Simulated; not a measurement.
# Mo2Ta2N2Ti2Ge2Tb2, PBEsol: a self-consistent calculation at fixed positions

Program: an electronic-structure code (development build), plane waves with its own PAW datasets. The cell is a stack of two films. It was generated, and needn't be a real material.

## Input

Lengths are in Å, energies in eV and positions fractional. Keys for the starting density, mixing and convergence are left out.

```yaml
crystal:
  lattice:
    - [7.815632, 0.005742, 0.001864]
    - [-0.002649, -3.603857, 0.015326]
    - [0.002007, -0.035767, 8.248938]
  atoms:
    - { symbol: Mo, position: [0.883809, 0.285908, 0.235054] }
    - { symbol: Mo, position: [0.111587, 0.762173, 0.077569] }
    - { symbol: Ta, position: [0.329299, 0.248067, 0.226846] }
    - { symbol: Ta, position: [0.653359, 0.742253, 0.077841] }
    - { symbol: "N", position: [0.596419, 0.278256, 0.252456] }
    - { symbol: "N", position: [0.353811, 0.733473, 0.067044] }
    - { symbol: Ti, position: [0.371159, 0.913696, 0.780711] }
    - { symbol: Ti, position: [0.355758, 0.457291, 0.526864] }
    - { symbol: Ge, position: [0.626675, 0.919832, 0.525552] }
    - { symbol: Ge, position: [0.118803, 0.461356, 0.796705] }
    - { symbol: Tb, position: [0.023342, 0.970261, 0.515928] }
    - { symbol: Tb, position: [0.685948, 0.448562, 0.772817] }
kpoints:
  mp_grid: { grid: [3, 5, 3], shift: [0.5, 0.0, 0.5] }
magnetization:
  spin_polarized: false
scf:
  occupations: { method: fermi_dirac, width: 0.0126 }
  lower_state_search: "off"
hamiltonian:
  pseudopotentials: { kind: paw }
  xc: pbesol
basis:
  ecutwfc: 420
```

## Result

- Free energy: -63281.2707 eV per cell, -5273.4392 eV per atom (its zero depends on the PAW datasets)
- Energy extrapolated to zero smearing: -63281.2409 eV per cell
- Valence electrons: 154
- k-points at the start of the run: 23
- Spin: not polarised

Electrons near each atom are the smooth valence density's integral over a sphere (radii in Å: Mo 1.40, Ta 1.40, N 1.02, Ti 1.40, Ge 1.40, Tb 1.40). The spheres may overlap, only waves up to 11 Å⁻¹ are summed, and the values aren't ionic charges.

| Atom | Electrons |
|---|---|
| Mo 1 | 12.51 |
| Mo 2 | 12.87 |
| Ta 3 | 11.31 |
| Ta 4 | 11.08 |
| N 5 | 4.74 |
| N 6 | 4.94 |
| Ti 7 | 10.88 |
| Ti 8 | 10.95 |
| Ge 9 | 12.93 |
| Ge 10 | 13.04 |
| Tb 11 | 16.95 |
| Tb 12 | 17.09 |

Long-wave Fourier components of the smooth valence density, as its integral over the cell times exp(-iG·r), in electrons:

| h k l | d, Å | Re | Im |
|---|---|---|---|
| 0 0 1 | 8.249 | -4.14 | 4.05 |
| 1 0 0 | 7.816 | -3.20 | -4.15 |
| 1 0 1 | 5.675 | 0.65 | -8.75 |
| 1 0 -1 | 5.672 | -1.42 | 2.65 |
| 0 0 2 | 4.124 | -7.40 | -18.6 |
| 2 0 0 | 3.908 | -2.75 | -19.6 |
| 1 0 2 | 3.648 | 4.60 | -2.42 |
| 1 0 -2 | 3.647 | 4.62 | -5.64 |
| 0 1 0 | 3.604 | -4.27 | 3.12 |
| 2 0 1 | 3.532 | 4.04 | -10.4 |
| 2 0 -1 | 3.531 | -31.7 | -0.75 |
| 0 1 1 | 3.313 | -25.8 | -1.07 |
| 0 1 -1 | 3.292 | -8.58 | 20.4 |
| 1 -1 0 | 3.274 | -0.17 | 2.01 |

This state isn't known to be the ground state.
